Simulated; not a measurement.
# ZrCl, r2SCAN: a self-consistent calculation at fixed positions

Program: an electronic-structure code (development build), plane waves with its own PAW datasets. The cell is a known structure type with other elements put in, then strained and with its atoms displaced. It was generated, and needn't be a real material.

## Input

Lengths are in Å, energies in eV and positions fractional. Keys for the starting density, mixing and convergence are left out.

```yaml
crystal:
  lattice:
    - [0.006857, 2.634716, 2.641493]
    - [2.639579, 0.015546, 2.632804]
    - [2.638275, 2.624722, 0.016851]
  atoms:
    - { symbol: Zr, position: [0.060157, 0.038862, 0.945482] }
    - { symbol: Cl, position: [0.430742, 0.546052, 0.480098] }
kpoints:
  mp_grid: { grid: [6, 6, 6], shift: [0.5, 0.0, 0.0] }
magnetization:
  spin_polarized: false
scf:
  occupations: { method: methfessel_paxton, width: 0.1378 }
  lower_state_search: "off"
hamiltonian:
  pseudopotentials: { kind: paw }
  xc: r2scan
basis:
  ecutwfc: 500
```

## Result

- Free energy: -5279.0406 eV per cell, -2639.5203 eV per atom (its zero depends on the PAW datasets)
- Energy extrapolated to zero smearing: -5279.0403 eV per cell
- Valence electrons: 19
- k-points at the start of the run: 108
- Spin: not polarised

Electrons near each atom are the smooth valence density's integral over a sphere (radii in Å: Zr 1.40, Cl 1.28). The spheres may overlap, only waves up to 11 Å⁻¹ are summed, and the values aren't ionic charges.

| Atom | Electrons |
|---|---|
| Zr 1 | 10.32 |
| Cl 2 | 6.62 |

Long-wave Fourier components of the smooth valence density, as the integral over the cell of the density times exp(-iG·r), in electrons:

| h k l | d, Å | Re | Im |
|---|---|---|---|
| 1 1 1 | 3.050 | 2.43 | -2.70 |
| 1 0 0 | 3.040 | 2.41 | -3.83 |
| 0 1 0 | 3.026 | 2.51 | -0.45 |
| 0 0 1 | 3.025 | 2.20 | 1.62 |
| 0 1 1 | 2.635 | 7.79 | 0.04 |
| 1 1 0 | 2.629 | 6.79 | -2.53 |
| 1 0 1 | 2.622 | 7.33 | 1.28 |
| 2 1 1 | 1.865 | 2.95 | -0.92 |
| 1 2 1 | 1.864 | 3.45 | -1.36 |
| 1 1 2 | 1.861 | 3.70 | 0.60 |
| 1 0 -1 | 1.858 | 3.05 | -1.43 |
| 1 -1 0 | 1.857 | 3.48 | 0.37 |
| 0 1 -1 | 1.847 | 3.16 | -1.88 |
| 1 2 2 | 1.592 | 1.31 | -0.44 |

This state isn't known to be the ground state.
